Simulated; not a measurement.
# Rb4Na3S4, PBE: a self-consistent calculation at fixed positions

Program: an electronic-structure code (development build), plane waves with its own PAW datasets. The cell is a crystal's, with a point defect. It was generated, and needn't be a real material.

## Input

Lengths are in Å, energies in eV and positions fractional. Keys for the starting density, mixing and convergence are left out.

```yaml
crystal:
  lattice:
    - [4.59845, -0.015346, -7.470201]
    - [-0.058676, 4.57055, -0.026919]
    - [4.526073, -0.102006, 7.425238]
  atoms:
    - { symbol: Rb, position: [0.170158, 0.495166, 0.827599] }
    - { symbol: Rb, position: [0.663651, 0.488607, 0.313695] }
    - { symbol: Rb, position: [0.072497, 0.011193, 0.425148] }
    - { symbol: Rb, position: [0.573908, 0.999702, 0.920448] }
    - { symbol: Na, position: [0.502391, 0.991409, 0.506707] }
    - { symbol: Na, position: [0.249334, 0.500144, 0.243709] }
    - { symbol: Na, position: [0.747399, 0.5095, 0.751583] }
    - { symbol: S, position: [0.394209, 0.486728, 0.596027] }
    - { symbol: S, position: [0.895218, 0.504127, 0.106753] }
    - { symbol: S, position: [0.349971, 0.986718, 0.143946] }
    - { symbol: S, position: [0.844182, 0.998822, 0.641212] }
kpoints:
  mp_grid: { grid: [3, 4, 3], shift: [0.5, 0.0, 0.5] }
magnetization:
  spin_polarized: false
scf:
  occupations: { method: gaussian, width: 0.0165 }
hamiltonian:
  pseudopotentials: { kind: paw }
  xc: pbe
basis:
  ecutwfc: 420
```

## Result

- Free energy: -21146.7454 eV per cell, -1922.4314 eV per atom (its zero depends on the PAW datasets)
- Energy extrapolated to zero smearing: -21146.7441 eV per cell
- Valence electrons: 87
- k-points at the start of the run: 19
- Spin: not polarised

Electrons near each atom are the smooth valence density's integral over a sphere (radii in Å: Rb 1.40, Na 1.40, S 1.32). The spheres may overlap, only waves up to 11 Å⁻¹ are summed, and the values aren't ionic charges.

| Atom | Electrons |
|---|---|
| Rb 1 | 7.47 |
| Rb 2 | 7.49 |
| Rb 3 | 7.48 |
| Rb 4 | 7.48 |
| Na 5 | 8.42 |
| Na 6 | 8.38 |
| Na 7 | 8.37 |
| S 8 | 5.31 |
| S 9 | 5.17 |
| S 10 | 5.25 |
| S 11 | 5.24 |

Long-wave Fourier components of the smooth valence density, as its integral over the cell times exp(-iG·r), in electrons:

| h k l | d, Å | Re | Im |
|---|---|---|---|
| 1 0 0 | 7.814 | -8.89 | 0.11 |
| 0 0 1 | 7.745 | -7.77 | -0.09 |
| 1 0 -1 | 7.447 | 13.5 | -0.02 |
| 0 1 0 | 4.569 | -7.58 | -0.03 |
| 1 0 1 | 4.561 | -7.64 | -0.53 |
| 2 0 -1 | 4.379 | -8.47 | -0.08 |
| 1 0 -2 | 4.343 | -6.86 | -1.54 |
| 0 1 -1 | 3.985 | -7.70 | -0.23 |
| 1 -1 0 | 3.972 | -6.66 | 0.91 |
| 1 1 0 | 3.917 | -7.53 | -0.05 |
| 1 1 -1 | 3.915 | -6.96 | 4.51 |
| 2 0 0 | 3.907 | -6.90 | -3.80 |
| 0 1 1 | 3.888 | -8.34 | 1.38 |
| 1 -1 -1 | 3.874 | -7.70 | 1.73 |

This state isn't known to be the ground state.
